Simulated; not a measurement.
# TeNaO3, r2SCAN: a self-consistent calculation at fixed positions

Program: an electronic-structure code (development build), plane waves with its own PAW datasets. The cell is a known structure type with other elements put in, then strained and with its atoms displaced. It was generated, and needn't be a real material.

## Input

Lengths are in Å, energies in eV and positions fractional. Keys for the starting density, mixing and convergence are left out.

```yaml
crystal:
  lattice:
    - [4.308181, 0.015796, -0.073094]
    - [0.015796, 4.108341, -0.027745]
    - [-0.073094, -0.027745, 4.254961]
  atoms:
    - { symbol: Te, position: [0.462308, 0.480773, 0.573538] }
    - { symbol: Na, position: [0.042041, 0.99142, 0.953426] }
    - { symbol: O, position: [0.422915, 0.493575, 0.036831] }
    - { symbol: O, position: [0.013334, 0.505526, 0.514561] }
    - { symbol: O, position: [0.53572, 0.960849, 0.528131] }
kpoints:
  mp_grid: { grid: [4, 5, 4], shift: [0.0, 0.5, 0.5] }
magnetization:
  spin_polarized: false
scf:
  occupations: { method: fermi_dirac }
  lower_state_search: "off"
hamiltonian:
  pseudopotentials: { kind: paw }
  xc: r2scan
basis:
  ecutwfc: 500
```

## Result

- Free energy: -10186.8687 eV per cell, -2037.3737 eV per atom (its zero depends on the PAW datasets)
- Energy extrapolated to zero smearing: -10186.8569 eV per cell
- Valence electrons: 43
- k-points at the start of the run: 40
- Spin: not polarised

Electrons near each atom are the smooth valence density's integral over a sphere (radii in Å: Te 1.40, Na 1.40, O 0.95). The spheres may overlap, only waves up to 11 Å⁻¹ are summed, and the values aren't ionic charges.

| Atom | Electrons |
|---|---|
| Te 1 | 14.26 |
| Na 2 | 8.16 |
| O 3 | 5.66 |
| O 4 | 5.66 |
| O 5 | 5.66 |

Long-wave Fourier components of the smooth valence density, as its integral over the cell times exp(-iG·r), in electrons:

| h k l | d, Å | Re | Im |
|---|---|---|---|
| 1 0 0 | 4.306 | -8.60 | -6.42 |
| 0 0 1 | 4.253 | -8.47 | 7.47 |
| 0 1 0 | 4.108 | -9.22 | 0.29 |
| 1 0 -1 | 3.079 | 9.28 | -0.86 |
| 1 1 0 | 2.983 | 9.88 | 4.50 |
| 1 0 1 | 2.976 | 10.8 | -3.96 |
| 0 1 -1 | 2.974 | 10.0 | 0.65 |
| 1 -1 0 | 2.962 | 10.8 | 3.13 |
| 0 1 1 | 2.936 | 10.2 | -0.78 |
| 1 1 -1 | 2.481 | 10.6 | -5.31 |
| 1 -1 -1 | 2.447 | 9.03 | -6.21 |
| 1 -1 1 | 2.415 | 9.34 | 0.41 |
| 1 1 1 | 2.405 | 9.45 | 1.01 |
| 2 0 0 | 2.153 | 19.0 | 0.83 |

This state isn't known to be the ground state.
